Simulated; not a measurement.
# LuP2Ni2, HSE06: a self-consistent calculation at fixed positions

Program: an electronic-structure code (development build), plane waves with its own PAW datasets. The cell is a known structure type with other elements put in, then strained and with its atoms displaced. It was generated, and needn't be a real material.

## Input

Lengths are in Å, energies in eV and positions fractional. Keys for the starting density, mixing and convergence are left out.

```yaml
crystal:
  lattice:
    - [0.076046, 3.683852, -0.084987]
    - [3.846944, 0.076046, 0.108917]
    - [1.829017, 1.983319, -4.774033]
  atoms:
    - { symbol: Lu, position: [0.99297, 0.998406, 0.001134] }
    - { symbol: P, position: [0.375004, 0.375438, 0.250385] }
    - { symbol: P, position: [0.625435, 0.627446, 0.74589] }
    - { symbol: Ni, position: [0.748451, 0.235534, 0.50372] }
    - { symbol: Ni, position: [0.246422, 0.726877, 0.506532] }
kpoints:
  mp_grid: { grid: [3, 3, 2], shift: [0, 0, 0] }
magnetization:
  spin_polarized: false
scf:
  occupations: { method: fermi_dirac }
hamiltonian:
  pseudopotentials: { kind: paw }
  xc: hse06
basis:
  ecutwfc: 420
```

## Result

The hybrid ran on the mesh above. Its free energy and density were then corrected to a 5×5×4 mesh, by adding the change that a PBE run showed between the two meshes.

- Free energy: -27924.7788 eV per cell, -5584.9558 eV per atom (its zero depends on the PAW datasets)
- Valence electrons: 71
- k-points at the start of the run: 10
- Spin: not polarised

Electrons near each atom are the smooth valence density's integral over a sphere (radii in Å: Lu 1.40, P 1.39, Ni 1.38). The spheres may overlap, only waves up to 11 Å⁻¹ are summed, and the values aren't ionic charges.

| Atom | Electrons |
|---|---|
| Lu 1 | 22.95 |
| P 2 | 5.16 |
| P 3 | 5.22 |
| Ni 4 | 18.45 |
| Ni 5 | 18.50 |

Long-wave Fourier components of the smooth valence density, as its integral over the cell times exp(-iG·r), in electrons:

| h k l | d, Å | Re | Im |
|---|---|---|---|
| 0 0 1 | 4.776 | -11.1 | 0.88 |
| 0 1 0 | 3.636 | 14.7 | 0.12 |
| 0 1 1 | 3.494 | 15.9 | 0.09 |
| 1 0 1 | 3.488 | 15.4 | 0.66 |
| 1 0 0 | 3.381 | 15.4 | 0.82 |
| 1 1 1 | 2.714 | -7.06 | -1.91 |
| 1 -1 0 | 2.602 | -7.30 | 3.17 |
| 0 1 -1 | 2.523 | 17.9 | 0.36 |
| 1 0 2 | 2.465 | 16.3 | 0.50 |
| 0 0 2 | 2.388 | 36.8 | -1.82 |
| 0 1 2 | 2.385 | 15.7 | -0.05 |
| 1 1 0 | 2.366 | 38.3 | 4.01 |
| 1 -1 1 | 2.357 | 38.1 | -2.82 |
| 1 0 -1 | 2.354 | 15.3 | 0.70 |

This state isn't known to be the ground state.
